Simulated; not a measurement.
# V2Ca4O6Cl2, a composed functional: a self-consistent calculation at fixed positions

Program: an electronic-structure code (development build), plane waves with its own PAW datasets. The cell is a known structure type with other elements put in, at an estimated volume. It was generated, and needn't be a real material.

## Input

Lengths are in Å, energies in eV and positions fractional. Keys for the starting density, mixing and convergence are left out.

```yaml
crystal:
  lattice:
    - [3.87488001, 0.0, 0.0]
    - [0.0, 3.87488001, 0.0]
    - [0.0, 0.0, 13.74535165]
  atoms:
    - { symbol: V, position: [0.25, 0.25, 0.2907] }
    - { symbol: V, position: [0.75, 0.75, 0.7093] }
    - { symbol: Ca, position: [0.25, 0.25, 0.841] }
    - { symbol: Ca, position: [0.75, 0.75, 0.159] }
    - { symbol: O, position: [0.75, 0.25, 0.2637] }
    - { symbol: O, position: [0.25, 0.75, 0.2637] }
    - { symbol: O, position: [0.25, 0.75, 0.7363] }
    - { symbol: O, position: [0.75, 0.25, 0.7363] }
    - { symbol: Cl, position: [0.25, 0.25, 0.0736] }
    - { symbol: Cl, position: [0.75, 0.75, 0.9264] }
    - { symbol: O, position: [0.25, 0.25, 0.4265] }
    - { symbol: O, position: [0.75, 0.75, 0.5735] }
    - { symbol: Ca, position: [0.25, 0.25, 0.5945] }
    - { symbol: Ca, position: [0.75, 0.75, 0.4055] }
kpoints:
  mp_grid: { grid: [5, 5, 2], shift: [0.5, 0.5, 0.0] }
magnetization:
  spin_polarized: false
scf:
  occupations: { method: fermi_dirac }
  lower_state_search: "off"
hamiltonian:
  pseudopotentials: { kind: paw }
  xc:
    exchange: { pbe: { weight: 1.0, kappa: 1.149, mu: 0.2431 } }
    correlation: { pbe: { weight: 1.0, beta: 0.0625 } }
basis:
  ecutwfc: 420
```

## Result

- Free energy: -18772.7191 eV per cell, -1340.9085 eV per atom (its zero depends on the PAW datasets)
- Energy extrapolated to zero smearing: -18772.4892 eV per cell
- Valence electrons: 116
- k-points at the start of the run: 12
- Spin: not polarised

Electrons near each atom are the smooth valence density's integral over a sphere (radii in Å: V 1.40, Ca 1.40, O 0.95, Cl 1.28). The spheres may overlap, only waves up to 11 Å⁻¹ are summed, and the values aren't ionic charges.

| Atom | Electrons |
|---|---|
| V 1 | 13.12 |
| V 2 | 13.12 |
| Ca 3 | 8.50 |
| Ca 4 | 8.50 |
| O 5 | 5.74 |
| O 6 | 5.74 |
| O 7 | 5.74 |
| O 8 | 5.74 |
| Cl 9 | 6.28 |
| Cl 10 | 6.28 |
| O 11 | 5.67 |
| O 12 | 5.67 |
| Ca 13 | 8.45 |
| Ca 14 | 8.45 |

Long-wave Fourier components of the smooth valence density, as its integral over the cell times exp(-iG·r), in electrons:

| h k l | d, Å | Re | Im |
|---|---|---|---|
| 0 0 1 | 13.745 | -12.4 | 0.00 |
| 0 0 2 | 6.873 | -29.4 | 0.00 |
| 0 0 3 | 4.582 | 8.37 | 0.00 |
| 0 1 1 | 3.729 | -8.42 | 0.00 |
| 0 1 -1 | 3.729 | 8.42 | 0.00 |
| 1 0 1 | 3.729 | -8.42 | 0.00 |
| 1 0 -1 | 3.729 | 8.42 | 0.00 |
| 0 0 4 | 3.436 | 5.78 | 0.00 |
| 0 1 2 | 3.375 | 9.72 | 0.00 |
| 0 1 -2 | 3.375 | -9.72 | 0.00 |
| 1 0 2 | 3.375 | 9.72 | 0.00 |
| 1 0 -2 | 3.375 | -9.72 | 0.00 |
| 0 1 3 | 2.959 | 8.47 | 0.00 |
| 0 1 -3 | 2.959 | -8.47 | 0.00 |

This state isn't known to be the ground state.
